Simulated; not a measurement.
# Pb2C2MgZnNiCu2, a composed functional +U: a self-consistent calculation at fixed positions

Program: an electronic-structure code (development build), plane waves with its own PAW datasets. The cell is a stack of two films. It was generated, and needn't be a real material.

## Input

Lengths are in Å, energies in eV and positions fractional. Keys for the starting density, mixing and convergence are left out.

```yaml
crystal:
  lattice:
    - [3.678462, 0.002296, -0.048312]
    - [-0.958779, -3.424084, -0.033108]
    - [-0.138909, 0.141155, 10.382468]
  atoms:
    - { symbol: Pb, position: [0.404399, 0.294104, 0.316024] }
    - { symbol: Pb, position: [0.042635, 0.671893, 0.48491] }
    - { symbol: C, position: [0.405547, 0.27958, 0.537994] }
    - { symbol: C, position: [0.094946, 0.627273, 0.269219] }
    - { symbol: Mg, position: [0.681911, 0.907648, 0.086386] }
    - { symbol: Zn, position: [0.081316, 0.072883, 0.905787] }
    - { symbol: Ni, position: [0.59744, 0.115564, 0.726024], spin: 2.0 }
    - { symbol: Cu, position: [0.548031, 0.565836, 0.888081], spin: 1.0 }
    - { symbol: Cu, position: [0.057066, 0.617479, 0.754341], spin: 1.0 }
kpoints:
  mp_grid: { grid: [5, 5, 2], shift: [0.0, 0.0, 0.5] }
magnetization:
  spin_polarized: true
scf:
  occupations: { method: fermi_dirac }
hamiltonian:
  pseudopotentials: { kind: paw }
  xc: { exchange: r2scan, correlation: pbesol }
  hubbard:
    projectors: all-electron-ortho-atomic
    sites:
      - { species: Cu, l: d, u_eff: 3.73 }
      - { species: Ni, l: d, u_eff: 1.13 }
basis:
  ecutwfc: 500
```

## Result

- Free energy: -48742.8520 eV per cell, -5415.8724 eV per atom (its zero depends on the PAW datasets)
- Energy extrapolated to zero smearing: -48742.8066 eV per cell
- Valence electrons: 114
- k-points at the start of the run: 25
- Spin: collinear, with every site's spin moment under 0.01 μB

Electrons near each atom are the smooth valence density's integral over a sphere (radii in Å: Pb 1.40, C 1.06, Mg 1.40, Zn 1.40, Ni 1.38, Cu 1.40). The spheres may overlap, only waves up to 11 Å⁻¹ are summed, and the values aren't ionic charges.

| Atom | Electrons |
|---|---|
| Pb 1 | 12.63 |
| Pb 2 | 12.41 |
| C 3 | 3.70 |
| C 4 | 3.91 |
| Mg 5 | 8.94 |
| Zn 6 | 11.90 |
| Ni 7 | 17.92 |
| Cu 8 | 19.18 |
| Cu 9 | 19.14 |

Long-wave Fourier components of the smooth valence density, as its integral over the cell times exp(-iG·r), in electrons:

| h k l | d, Å | Re | Im |
|---|---|---|---|
| 0 0 1 | 10.377 | 7.28 | 33.2 |
| 0 0 2 | 5.189 | -18.9 | 24.7 |
| 1 0 0 | 3.540 | -6.16 | -0.36 |
| 0 0 3 | 3.459 | -6.26 | -9.03 |
| 0 1 0 | 3.422 | -9.11 | 5.73 |
| 1 0 -1 | 3.385 | -2.94 | 8.02 |
| 1 0 1 | 3.317 | -13.9 | 11.7 |
| 0 1 -1 | 3.277 | 9.26 | 9.13 |
| 0 1 1 | 3.225 | 0.17 | 0.55 |
| 1 0 -2 | 2.970 | -7.27 | 2.96 |
| 0 1 -2 | 2.893 | 3.22 | 24.5 |
| 1 -1 0 | 2.881 | -3.18 | -10.9 |
| 1 0 2 | 2.881 | 14.1 | -1.32 |
| 0 1 2 | 2.822 | 3.88 | -9.48 |

This state isn't known to be the ground state.
